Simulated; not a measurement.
# Mn2I6Rb2, r2SCAN with spin-orbit coupling: a self-consistent calculation at fixed positions

Program: an electronic-structure code (development build), plane waves with its own PAW datasets. The cell is a known structure type with other elements put in, then strained and with its atoms displaced. It was generated, and needn't be a real material.

## Input

Lengths are in Å, energies in eV and positions fractional. Keys for the starting density, mixing and convergence are left out.

```yaml
crystal:
  lattice:
    - [3.885182, 6.753956, 0.153712]
    - [-4.127634, 6.893936, 0.062305]
    - [0.076777, 0.104756, 6.737531]
  atoms:
    - { symbol: Mn, position: [0.950173, 0.022919, 0.991059] }
    - { symbol: Mn, position: [0.948707, 0.012444, 0.485436] }
    - { symbol: I, position: [0.208869, 0.156233, 0.279131] }
    - { symbol: I, position: [0.804642, 0.311406, 0.758708] }
    - { symbol: I, position: [0.669301, 0.157633, 0.284798] }
    - { symbol: I, position: [0.816729, 0.806534, 0.745187] }
    - { symbol: I, position: [0.135541, 0.714349, 0.301281] }
    - { symbol: I, position: [0.353602, 0.851408, 0.808351] }
    - { symbol: Rb, position: [0.32917, 0.323891, 0.78049] }
    - { symbol: Rb, position: [0.696647, 0.649296, 0.255536] }
kpoints:
  mp_grid: { grid: [3, 3, 3], shift: [0.0, 0.5, 0.0] }
magnetization:
  noncollinear: true
  spin_orbit: true
scf:
  occupations: { method: fermi_dirac }
hamiltonian:
  pseudopotentials: { kind: paw_fr }
  xc: r2scan
basis:
  ecutwfc: 500
```

## Result

- Free energy: -59453.2453 eV per cell, -5945.3245 eV per atom (its zero depends on the PAW datasets)
- Energy extrapolated to zero smearing: -59453.0737 eV per cell
- Valence electrons: 150
- k-points at the start of the run: 14
- Spin: spinor wavefunctions, with every site's spin moment under 0.01 μB

Electrons near each atom are the smooth valence density's integral over a sphere (radii in Å: Mn 1.40, I 1.40, Rb 1.40). The spheres may overlap, only waves up to 11 Å⁻¹ are summed, and the values aren't ionic charges.

| Atom | Electrons |
|---|---|
| Mn 1 | 14.04 |
| Mn 2 | 14.44 |
| I 3 | 15.09 |
| I 4 | 15.17 |
| I 5 | 15.23 |
| I 6 | 15.11 |
| I 7 | 15.18 |
| I 8 | 15.10 |
| Rb 9 | 7.43 |
| Rb 10 | 7.44 |

Long-wave Fourier components of the smooth valence density, as its integral over the cell times exp(-iG·r), in electrons:

| h k l | d, Å | Re | Im |
|---|---|---|---|
| 0 1 0 | 7.015 | 41.9 | -1.79 |
| 1 1 0 | 6.818 | 29.1 | 5.76 |
| 1 0 0 | 6.800 | 28.8 | 12.2 |
| 0 0 1 | 6.734 | -3.84 | -0.22 |
| 1 0 1 | 4.873 | -20.1 | -6.36 |
| 1 1 1 | 4.870 | 13.5 | -10.8 |
| 0 1 -1 | 4.868 | 9.48 | 5.30 |
| 0 1 1 | 4.848 | -9.48 | -3.03 |
| 1 1 -1 | 4.716 | -14.1 | -8.18 |
| 1 0 -1 | 4.701 | 9.17 | 2.60 |
| 1 2 0 | 4.015 | 12.5 | -4.09 |
| 1 -1 0 | 4.004 | 8.33 | -1.95 |
| 2 1 0 | 3.894 | 7.68 | 23.3 |
| 0 2 0 | 3.508 | -22.0 | -5.36 |

A later search on this cell and these settings reached a state 625 meV per atom lower, so the state above isn't the ground state.
